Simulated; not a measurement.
# Pd3LuB, a composed functional: a self-consistent calculation at fixed positions

Program: an electronic-structure code (development build), plane waves with its own PAW datasets. The cell matches entry 1511229 of the Crystallography Open Database, at 0.983 times its volume per atom.

## Input

Lengths are in Å, energies in eV and positions fractional. Keys for the starting density, mixing and convergence are left out.

```yaml
crystal:
  lattice:
    - [4.066274, 0.0, 0.0]
    - [0.0, 4.066274, 0.0]
    - [0.0, 0.0, 4.066274]
  atoms:
    - { symbol: Pd, position: [0.0, 0.5, 0.5] }
    - { symbol: Pd, position: [0.5, 0.0, 0.5] }
    - { symbol: Pd, position: [0.5, 0.5, 0.0] }
    - { symbol: Lu, position: [0.0, 0.0, 0.0] }
    - { symbol: B, position: [0.5, 0.5, 0.5] }
kpoints:
  mp_grid: { grid: [3, 3, 3], shift: [0, 0, 0] }
magnetization:
  spin_polarized: false
scf:
  occupations: { method: fermi_dirac, width: 0.0119 }
hamiltonian:
  pseudopotentials: { kind: paw }
  xc:
    exchange: pbe
    correlation: pbe
    exx: { coeff: 0.174, omega: 0.286 }
basis:
  ecutwfc: 420
```

## Result

The hybrid ran on the mesh above. Its free energy and density were then corrected to a 5×5×5 mesh, by adding the change that a PBE run showed between the two meshes.

- Free energy: -35814.3847 eV per cell, -7162.8769 eV per atom (its zero depends on the PAW datasets)
- Valence electrons: 82
- k-points at the start of the run: 4
- Spin: not polarised

Electrons near each atom are the smooth valence density's integral over a sphere (radii in Å: Pd 1.40, Lu 1.40, B 1.15). The spheres may overlap, only waves up to 11 Å⁻¹ are summed, and the values aren't ionic charges.

| Atom | Electrons |
|---|---|
| Pd 1 | 17.84 |
| Pd 2 | 17.84 |
| Pd 3 | 17.84 |
| Lu 4 | 23.00 |
| B 5 | 3.64 |

Long-wave Fourier components of the smooth valence density, as its integral over the cell times exp(-iG·r), in electrons:

| h k l | d, Å | Re | Im |
|---|---|---|---|
| 0 0 1 | 4.066 | 3.85 | 0.00 |
| 0 1 0 | 4.066 | 3.85 | 0.00 |
| 1 0 0 | 4.066 | 3.85 | 0.00 |
| 0 1 1 | 2.875 | 6.70 | 0.00 |
| 0 1 -1 | 2.875 | 6.70 | 0.00 |
| 1 0 1 | 2.875 | 6.70 | 0.00 |
| 1 0 -1 | 2.875 | 6.70 | 0.00 |
| 1 1 0 | 2.875 | 6.70 | 0.00 |
| 1 -1 0 | 2.875 | 6.70 | 0.00 |
| 1 1 1 | 2.348 | 41.1 | 0.00 |
| 1 1 -1 | 2.348 | 41.1 | 0.00 |
| 1 -1 1 | 2.348 | 41.1 | 0.00 |
| 1 -1 -1 | 2.348 | 41.1 | 0.00 |
| 0 0 2 | 2.033 | 35.9 | 0.00 |

This state isn't known to be the ground state.
